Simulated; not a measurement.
# Na2Te, r2SCAN: a self-consistent calculation at fixed positions

Program: an electronic-structure code (development build), plane waves with its own PAW datasets. The cell is strained, with displaced atoms. It was generated, and needn't be a real material.

## Input

Lengths are in Å, energies in eV and positions fractional. Keys for the starting density, mixing and convergence are left out.

```yaml
crystal:
  lattice:
    - [0.027946, 3.406505, 3.590039]
    - [3.766845, -0.105629, 3.723614]
    - [3.80627, 3.579504, -0.145054]
  atoms:
    - { symbol: Na, position: [0.227395, 0.265389, 0.286287] }
    - { symbol: Na, position: [0.764396, 0.717701, 0.780247] }
    - { symbol: Te, position: [0.974858, 0.983331, 0.041909] }
kpoints:
  mp_grid: { grid: [5, 4, 4], shift: [0.5, 0.5, 0.0] }
magnetization:
  spin_polarized: false
scf:
  occupations: { method: fermi_dirac }
  lower_state_search: "off"
hamiltonian:
  pseudopotentials: { kind: paw }
  xc: r2scan
basis:
  ecutwfc: 500
```

## Result

- Free energy: -9975.3648 eV per cell, -3325.1216 eV per atom (its zero depends on the PAW datasets)
- Energy extrapolated to zero smearing: -9975.3648 eV per cell
- Valence electrons: 34
- k-points at the start of the run: 40
- Spin: not polarised

Electrons near each atom are the smooth valence density's integral over a sphere (radii in Å: Na 1.40, Te 1.40). The spheres may overlap, only waves up to 11 Å⁻¹ are summed, and the values aren't ionic charges.

| Atom | Electrons |
|---|---|
| Na 1 | 8.22 |
| Na 2 | 8.21 |
| Te 3 | 14.19 |

Long-wave Fourier components of the smooth valence density, as its integral over the cell times exp(-iG·r), in electrons:

| h k l | d, Å | Re | Im |
|---|---|---|---|
| 0 0 1 | 4.388 | 11.7 | -3.17 |
| 0 1 0 | 4.325 | 9.99 | 1.17 |
| 1 1 1 | 4.156 | 12.8 | -0.10 |
| 1 0 0 | 4.113 | 13.5 | 1.93 |
| 0 1 1 | 3.772 | -2.86 | 0.42 |
| 1 1 0 | 3.721 | -3.48 | 1.78 |
| 1 0 1 | 3.538 | -3.11 | 1.43 |
| 0 1 -1 | 2.668 | 19.9 | 6.25 |
| 1 0 -1 | 2.652 | 19.7 | 6.29 |
| 1 2 1 | 2.646 | 20.5 | -0.09 |
| 1 1 2 | 2.604 | 19.6 | -6.27 |
| 1 -1 0 | 2.557 | 19.9 | 0.09 |
| 2 1 1 | 2.471 | 19.7 | -0.07 |
| 1 1 -1 | 2.292 | 5.87 | 3.47 |

This state isn't known to be the ground state.
